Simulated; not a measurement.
# Os2C2O6, PBE with spin-orbit coupling: a self-consistent calculation at fixed positions

Program: an electronic-structure code (development build), plane waves with its own PAW datasets. The cell is a known structure type with other elements put in, at an estimated volume. It was generated, and needn't be a real material.

## Input

Lengths are in Å, energies in eV and positions fractional. Keys for the starting density, mixing and convergence are left out.

```yaml
crystal:
  lattice:
    - [2.382416, 4.126461, 0.0]
    - [-2.382416, 4.126461, 0.0]
    - [-2.382416, 1.375484, 5.200281]
  atoms:
    - { symbol: Os, position: [0.0, 0.0, 0.0] }
    - { symbol: Os, position: [0.5, 0.0, 0.5] }
    - { symbol: C, position: [0.25, 0.5, 0.75] }
    - { symbol: C, position: [0.75, 0.5, 0.25] }
    - { symbol: O, position: [0.5241, 0.2259, 0.75] }
    - { symbol: O, position: [0.25, 0.7741, 0.75] }
    - { symbol: O, position: [0.9759, 0.5, 0.75] }
    - { symbol: O, position: [0.4759, 0.7741, 0.25] }
    - { symbol: O, position: [0.75, 0.2259, 0.25] }
    - { symbol: O, position: [0.0241, 0.5, 0.25] }
kpoints:
  mp_grid: { grid: [5, 5, 4], shift: [0.0, 0.5, 0.5] }
magnetization:
  noncollinear: true
  spin_orbit: true
scf:
  occupations: { method: fermi_dirac, width: 0.0302 }
hamiltonian:
  pseudopotentials: { kind: paw_fr }
  xc: pbe
basis:
  ecutwfc: 420
```

## Result

- Free energy: -26724.0800 eV per cell, -2672.4080 eV per atom (its zero depends on the PAW datasets)
- Energy extrapolated to zero smearing: -26724.0800 eV per cell
- Valence electrons: 76
- k-points at the start of the run: 30
- Spin: spinor wavefunctions, with every site's spin moment under 0.01 μB

Electrons near each atom are the smooth valence density's integral over a sphere (radii in Å: Os 1.40, C 1.06, O 0.95). The spheres may overlap, only waves up to 11 Å⁻¹ are summed, and the values aren't ionic charges.

| Atom | Electrons |
|---|---|
| Os 1 | 14.71 |
| Os 2 | 14.71 |
| C 3 | 5.74 |
| C 4 | 5.74 |
| O 5 | 5.93 |
| O 6 | 5.93 |
| O 7 | 5.93 |
| O 8 | 5.93 |
| O 9 | 5.93 |
| O 10 | 5.93 |

Long-wave Fourier components of the smooth valence density, as its integral over the cell times exp(-iG·r), in electrons:

| h k l | d, Å | Re | Im |
|---|---|---|---|
| 0 1 0 | 3.647 | 9.74 | 0.00 |
| 1 0 -1 | 3.647 | 9.74 | 0.00 |
| 1 1 1 | 3.647 | 9.74 | 0.00 |
| 0 1 2 | 2.834 | 26.8 | 0.00 |
| 1 0 1 | 2.834 | 26.8 | 0.00 |
| 1 1 -1 | 2.834 | 26.8 | 0.00 |
| 0 0 2 | 2.600 | -11.5 | 0.00 |
| 1 2 1 | 2.382 | 7.51 | 0.00 |
| 1 -1 -1 | 2.382 | 7.51 | 0.00 |
| 2 1 0 | 2.382 | 7.51 | 0.00 |
| 1 2 0 | 2.166 | 15.0 | 0.00 |
| 1 2 2 | 2.166 | -15.0 | 0.00 |
| 1 -1 0 | 2.166 | -15.0 | 0.00 |
| 1 -1 -2 | 2.166 | 15.0 | 0.00 |

This state isn't known to be the ground state.
